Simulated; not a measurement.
# H4K2Cu2, r2SCAN50: a self-consistent calculation at fixed positions

Program: an electronic-structure code (development build), plane waves with its own PAW datasets. The cell is a known structure type with other elements put in, at an estimated volume. It was generated, and needn't be a real material.

## Input

Lengths are in Å, energies in eV and positions fractional. Keys for the starting density, mixing and convergence are left out.

```yaml
crystal:
  lattice:
    - [4.874535, 0.0, 0.0]
    - [0.0, 4.874535, 0.0]
    - [0.0, 0.0, 7.553157]
  atoms:
    - { symbol: H, position: [0.1223, 0.5, 0.5] }
    - { symbol: H, position: [0.5, 0.1223, 0.0] }
    - { symbol: H, position: [0.8777, 0.5, 0.5] }
    - { symbol: H, position: [0.5, 0.8777, 0.0] }
    - { symbol: K, position: [0.0, 0.0, 0.25] }
    - { symbol: K, position: [0.0, 0.0, 0.75] }
    - { symbol: Cu, position: [0.5, 0.5, 0.0] }
    - { symbol: Cu, position: [0.5, 0.5, 0.5] }
kpoints:
  mp_grid: { grid: [2, 2, 2], shift: [0, 0, 0] }
magnetization:
  spin_polarized: false
scf:
  occupations: { method: fermi_dirac }
hamiltonian:
  pseudopotentials: { kind: paw }
  xc: r2scan50
basis:
  ecutwfc: 500
```

## Result

The hybrid ran on the mesh above. Its free energy and density were then corrected to a 4×4×3 mesh, by adding the change that an r2SCAN run showed between the two meshes.

- Free energy: -16399.8809 eV per cell, -2049.9851 eV per atom (its zero depends on the PAW datasets)
- Valence electrons: 60
- k-points at the start of the run: 6
- Spin: not polarised

Electrons near each atom are the smooth valence density's integral over a sphere (radii in Å: H 0.66, K 1.40, Cu 1.40). The spheres may overlap, only waves up to 11 Å⁻¹ are summed, and the values aren't ionic charges.

| Atom | Electrons |
|---|---|
| H 1 | 0.63 |
| H 2 | 0.63 |
| H 3 | 0.63 |
| H 4 | 0.63 |
| K 5 | 7.76 |
| K 6 | 7.76 |
| Cu 7 | 18.33 |
| Cu 8 | 18.33 |

Long-wave Fourier components of the smooth valence density, as its integral over the cell times exp(-iG·r), in electrons:

| h k l | d, Å | Re | Im |
|---|---|---|---|
| 0 1 0 | 4.875 | -21.3 | 0.00 |
| 1 0 0 | 4.875 | -21.3 | 0.00 |
| 0 1 1 | 4.096 | 3.18 | 0.00 |
| 0 1 -1 | 4.096 | 3.18 | 0.00 |
| 1 0 1 | 4.096 | -3.18 | 0.00 |
| 1 0 -1 | 4.096 | -3.18 | 0.00 |
| 0 0 2 | 3.777 | 23.6 | 0.00 |
| 1 1 0 | 3.447 | 40.1 | 0.00 |
| 1 -1 0 | 3.447 | 40.1 | 0.00 |
| 0 1 2 | 2.985 | -39.9 | 0.00 |
| 0 1 -2 | 2.985 | -39.9 | 0.00 |
| 1 0 2 | 2.985 | -39.9 | 0.00 |
| 1 0 -2 | 2.985 | -39.9 | 0.00 |
| 1 1 2 | 2.546 | 16.8 | 0.00 |

This state isn't known to be the ground state.
